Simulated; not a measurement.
# SmFe5, PBE: a self-consistent calculation at fixed positions

Program: an electronic-structure code (development build), plane waves with its own PAW datasets. The cell is strained, with displaced atoms. It was generated, and needn't be a real material.

## Input

Lengths are in Å, energies in eV and positions fractional. Keys for the starting density, mixing and convergence are left out.

```yaml
crystal:
  lattice:
    - [5.001417, 0.11464, 0.053772]
    - [-2.401428, 4.37118, -0.001679]
    - [0.044991, 0.024353, 4.226666]
  atoms:
    - { symbol: Sm, position: [0.019781, 0.001081, 0.008062] }
    - { symbol: Fe, position: [0.362272, 0.686313, 0.023839] }
    - { symbol: Fe, position: [0.663173, 0.340724, 0.004667] }
    - { symbol: Fe, position: [0.487255, 0.995217, 0.519251] }
    - { symbol: Fe, position: [0.495452, 0.491242, 0.50306] }
    - { symbol: Fe, position: [0.97047, 0.482232, 0.513699] }
kpoints:
  mp_grid: { grid: [4, 4, 4], shift: [0.0, 0.5, 0.0] }
magnetization:
  spin_polarized: true
scf:
  occupations: { method: fermi_dirac, width: 0.0507 }
hamiltonian:
  pseudopotentials: { kind: paw }
  xc: pbe
basis:
  ecutwfc: 420
```

## Result

- Free energy: -30646.1788 eV per cell, -5107.6965 eV per atom (its zero depends on the PAW datasets)
- Energy extrapolated to zero smearing: -30646.1260 eV per cell
- Valence electrons: 96
- k-points at the start of the run: 32
- Spin: collinear
- Total spin moment of the cell: about 6.2 μB

Electrons near each atom are the smooth valence density's integral over a sphere (radii in Å: Sm 1.40, Fe 1.40). The spheres may overlap, only waves up to 11 Å⁻¹ are summed, and the values aren't ionic charges. The spin moments are the program's own, from other spheres that don't overlap.

| Atom | Electrons | Spin moment, μB |
|---|---|---|
| Sm 1 | 13.81 | -5.48 |
| Fe 2 | 15.66 | 2.52 |
| Fe 3 | 15.72 | 2.51 |
| Fe 4 | 15.72 | 2.46 |
| Fe 5 | 15.82 | 2.31 |
| Fe 6 | 15.66 | 2.56 |

Long-wave Fourier components of the smooth valence density, as its integral over the cell times exp(-iG·r), in electrons:

| h k l | d, Å | Re | Im |
|---|---|---|---|
| 1 0 0 | 4.438 | -18.0 | 0.85 |
| 0 1 0 | 4.425 | -14.4 | -0.86 |
| 1 -1 0 | 4.269 | -13.8 | -3.43 |
| 0 0 1 | 4.226 | -1.97 | 0.05 |
| 1 0 1 | 3.098 | 6.01 | -0.61 |
| 0 1 1 | 3.072 | 11.1 | 2.91 |
| 0 1 -1 | 3.040 | 8.26 | 1.72 |
| 1 0 -1 | 3.024 | 8.15 | -1.02 |
| 1 -1 1 | 3.023 | 11.2 | -1.14 |
| 1 -1 -1 | 2.984 | 8.43 | 2.21 |
| 1 1 0 | 2.592 | 17.8 | -7.68 |
| 2 -1 0 | 2.498 | 17.0 | -4.49 |
| 1 -2 0 | 2.491 | 17.1 | 1.30 |
| 1 1 1 | 2.230 | 32.5 | -4.41 |

This state isn't known to be the ground state. An open f shell has many self-consistent states, and a run often ends in a higher one.
